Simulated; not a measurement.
# Al2Th, ωPBEh with spin-orbit coupling: a self-consistent calculation at fixed positions

Program: an electronic-structure code (development build), plane waves with its own PAW datasets. The cell is strained, with displaced atoms. It was generated, and needn't be a real material.

## Input

Lengths are in Å, energies in eV and positions fractional. Keys for the starting density, mixing and convergence are left out.

```yaml
crystal:
  lattice:
    - [4.449609, -0.041705, -0.025807]
    - [-2.260922, 3.908156, -0.013534]
    - [-0.024478, -0.028955, 4.248435]
  atoms:
    - { symbol: Al, position: [0.350243, 0.733598, 0.523086] }
    - { symbol: Al, position: [0.63371, 0.389982, 0.472163] }
    - { symbol: Th, position: [0.007487, 0.970795, 0.100269] }
kpoints:
  mp_grid: { grid: [3, 3, 3], shift: [0, 0, 0] }
magnetization:
  noncollinear: true
  spin_orbit: true
scf:
  occupations: { method: fermi_dirac }
hamiltonian:
  pseudopotentials: { kind: paw_fr }
  xc: wpbeh
basis:
  ecutwfc: 420
```

## Result

The hybrid ran on the mesh above. Its free energy and density were then corrected to a 5×5×4 mesh, by adding the change that a PBE run showed between the two meshes.

- Free energy: -14330.6078 eV per cell, -4776.8693 eV per atom (its zero depends on the PAW datasets)
- Valence electrons: 18
- k-points at the start of the run: 14
- Spin: spinor wavefunctions, with every site's spin moment under 0.01 μB

Electrons near each atom are the smooth valence density's integral over a sphere (radii in Å: Al 1.40, Th 1.40). The spheres may overlap, only waves up to 11 Å⁻¹ are summed, and the values aren't ionic charges.

| Atom | Electrons |
|---|---|
| Al 1 | 2.24 |
| Al 2 | 2.32 |
| Th 3 | 8.47 |

Long-wave Fourier components of the smooth valence density, as the integral over the cell of the density times exp(-iG·r), in electrons:

| h k l | d, Å | Re | Im |
|---|---|---|---|
| 0 0 1 | 4.248 | 2.52 | -3.96 |
| 1 -1 0 | 3.893 | 4.81 | -1.76 |
| 0 1 0 | 3.886 | 4.65 | 1.52 |
| 1 0 0 | 3.830 | 4.19 | -0.35 |
| 0 1 -1 | 2.887 | 2.72 | 2.18 |
| 1 -1 -1 | 2.875 | 3.51 | 1.52 |
| 1 0 -1 | 2.869 | 3.16 | 1.83 |
| 1 -1 1 | 2.865 | 2.23 | -2.38 |
| 0 1 1 | 2.848 | 3.19 | -1.54 |
| 1 0 1 | 2.821 | 3.01 | -1.91 |
| 1 -2 0 | 2.257 | 1.48 | -0.79 |
| 2 -1 0 | 2.224 | 1.41 | -0.49 |
| 1 1 0 | 2.221 | 1.46 | 0.26 |
| 0 0 2 | 2.124 | 0.24 | -1.20 |

This state isn't known to be the ground state.
